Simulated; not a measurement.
# Sr2O2FCo, revPBE: a self-consistent calculation at fixed positions

Program: an electronic-structure code (development build), plane waves with its own PAW datasets. The cell is a crystal's, with a point defect. It was generated, and needn't be a real material.

## Input

Lengths are in Å, energies in eV and positions fractional. Keys for the starting density, mixing and convergence are left out.

```yaml
crystal:
  lattice:
    - [2.39923, 2.289064, 0.00572]
    - [2.626879, -2.51126, 0.022865]
    - [1.526466, -0.03287, -10.884322]
  atoms:
    - { symbol: Sr, position: [0.354332, 0.383594, 0.727322] }
    - { symbol: Sr, position: [0.649172, 0.590397, 0.2612] }
    - { symbol: O, position: [0.013888, 0.014425, 0.653375] }
    - { symbol: F, position: [0.003508, 0.021152, 0.355017] }
    - { symbol: Co, position: [0.959013, 0.936063, 0.502008] }
    - { symbol: O, position: [0.498985, 0.580151, 0.488011] }
kpoints:
  mp_grid: { grid: [6, 5, 2], shift: [0.5, 0.0, 0.0] }
magnetization:
  spin_polarized: false
scf:
  occupations: { method: fermi_dirac }
  lower_state_search: "off"
hamiltonian:
  pseudopotentials: { kind: paw }
  xc: revpbe
basis:
  ecutwfc: 420
```

## Result

- Free energy: -14174.4621 eV per cell, -2362.4104 eV per atom (its zero depends on the PAW datasets)
- Energy extrapolated to zero smearing: -14174.3820 eV per cell
- Valence electrons: 56
- k-points at the start of the run: 30
- Spin: not polarised

Electrons near each atom are the smooth valence density's integral over a sphere (radii in Å: Sr 1.40, O 0.95, F 0.96, Co 1.39). The spheres may overlap, only waves up to 11 Å⁻¹ are summed, and the values aren't ionic charges.

| Atom | Electrons |
|---|---|
| Sr 1 | 8.27 |
| Sr 2 | 8.09 |
| O 3 | 5.78 |
| F 4 | 6.92 |
| Co 5 | 18.12 |
| O 6 | 5.54 |

Long-wave Fourier components of the smooth valence density, as its integral over the cell times exp(-iG·r), in electrons:

| h k l | d, Å | Re | Im |
|---|---|---|---|
| 0 0 1 | 10.893 | -32.0 | -0.84 |
| 0 0 2 | 5.446 | 2.83 | 0.25 |
| 0 0 3 | 3.631 | -4.42 | -1.53 |
| 0 1 0 | 3.615 | 10.1 | 5.74 |
| 0 1 1 | 3.530 | -6.99 | -6.08 |
| 0 1 -1 | 3.340 | -19.3 | -6.94 |
| 1 0 0 | 3.298 | 12.2 | 2.76 |
| 1 0 1 | 3.241 | -5.08 | -2.89 |
| 0 1 2 | 3.149 | 11.0 | 8.60 |
| 1 0 -1 | 3.078 | -20.8 | -2.49 |
| 1 0 2 | 2.945 | 8.21 | 3.62 |
| 0 1 -2 | 2.891 | 12.6 | 7.20 |
| 0 0 4 | 2.723 | 15.7 | 2.05 |
| 1 0 -2 | 2.712 | 10.9 | 2.59 |

This state isn't known to be the ground state.
